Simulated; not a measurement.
# Na6P2S7, PBE: a self-consistent calculation at fixed positions

Program: an electronic-structure code (development build), plane waves with its own PAW datasets. The cell is a crystal's, with a point defect. It was generated, and needn't be a real material.

## Input

Lengths are in Å, energies in eV and positions fractional. Keys for the starting density, mixing and convergence are left out.

```yaml
crystal:
  lattice:
    - [7.057751, 0.141962, 0.050362]
    - [0.141962, 7.208075, 0.020782]
    - [0.051263, 0.021154, 7.005567]
  atoms:
    - { symbol: Na, position: [0.994103, 0.503411, 0.410063] }
    - { symbol: Na, position: [0.485648, 0.996865, 0.574955] }
    - { symbol: Na, position: [0.511688, 0.006234, 0.082844] }
    - { symbol: Na, position: [0.016496, 0.514038, 0.914997] }
    - { symbol: Na, position: [0.984351, 0.986968, 0.96108] }
    - { symbol: Na, position: [0.505045, 0.48225, 0.507184] }
    - { symbol: P, position: [0.985006, 0.998607, 0.50734] }
    - { symbol: P, position: [0.487357, 0.503214, 0.997224] }
    - { symbol: S, position: [0.310108, 0.342935, 0.165769] }
    - { symbol: S, position: [0.342788, 0.679166, 0.839834] }
    - { symbol: S, position: [0.682813, 0.659812, 0.155054] }
    - { symbol: S, position: [0.839286, 0.167021, 0.331257] }
    - { symbol: S, position: [0.864643, 0.809283, 0.647173] }
    - { symbol: S, position: [0.200752, 0.845827, 0.317958] }
    - { symbol: S, position: [0.157182, 0.180601, 0.657161] }
kpoints:
  mp_grid: { grid: [3, 3, 3], shift: [0.5, 0.0, 0.0] }
magnetization:
  spin_polarized: false
scf:
  occupations: { method: fermi_dirac }
  lower_state_search: "off"
hamiltonian:
  pseudopotentials: { kind: paw }
  xc: pbe
basis:
  ecutwfc: 420
```

## Result

- Free energy: -16755.2735 eV per cell, -1117.0182 eV per atom (its zero depends on the PAW datasets)
- Energy extrapolated to zero smearing: -16755.2728 eV per cell
- Valence electrons: 106
- k-points at the start of the run: 14
- Spin: not polarised

Electrons near each atom are the smooth valence density's integral over a sphere (radii in Å: Na 1.40, P 1.39, S 1.32). The spheres may overlap, only waves up to 11 Å⁻¹ are summed, and the values aren't ionic charges.

| Atom | Electrons |
|---|---|
| Na 1 | 8.25 |
| Na 2 | 8.22 |
| Na 3 | 8.23 |
| Na 4 | 8.23 |
| Na 5 | 8.23 |
| Na 6 | 8.16 |
| P 7 | 5.61 |
| P 8 | 5.25 |
| S 9 | 5.42 |
| S 10 | 5.59 |
| S 11 | 5.38 |
| S 12 | 5.50 |
| S 13 | 5.64 |
| S 14 | 5.28 |
| S 15 | 5.41 |

Long-wave Fourier components of the smooth valence density, as its integral over the cell times exp(-iG·r), in electrons:

| h k l | d, Å | Re | Im |
|---|---|---|---|
| 0 1 0 | 7.204 | 1.67 | 5.43 |
| 1 0 0 | 7.053 | 3.63 | -5.26 |
| 0 0 1 | 7.005 | -2.52 | -3.40 |
| 1 1 0 | 5.143 | -4.83 | 1.81 |
| 0 1 1 | 5.036 | -3.92 | 6.69 |
| 0 1 -1 | 5.008 | 4.35 | 1.46 |
| 1 0 1 | 5.006 | 4.48 | 1.96 |
| 1 -1 0 | 4.942 | 1.53 | 2.62 |
| 1 0 -1 | 4.935 | -3.11 | -5.39 |
| 1 1 1 | 4.174 | -2.55 | 3.19 |
| 1 1 -1 | 4.117 | -0.65 | 3.03 |
| 1 -1 1 | 4.050 | -1.12 | 8.64 |
| 1 -1 -1 | 4.027 | 2.53 | -0.58 |
| 0 2 0 | 3.602 | 34.0 | -1.64 |

This state isn't known to be the ground state.
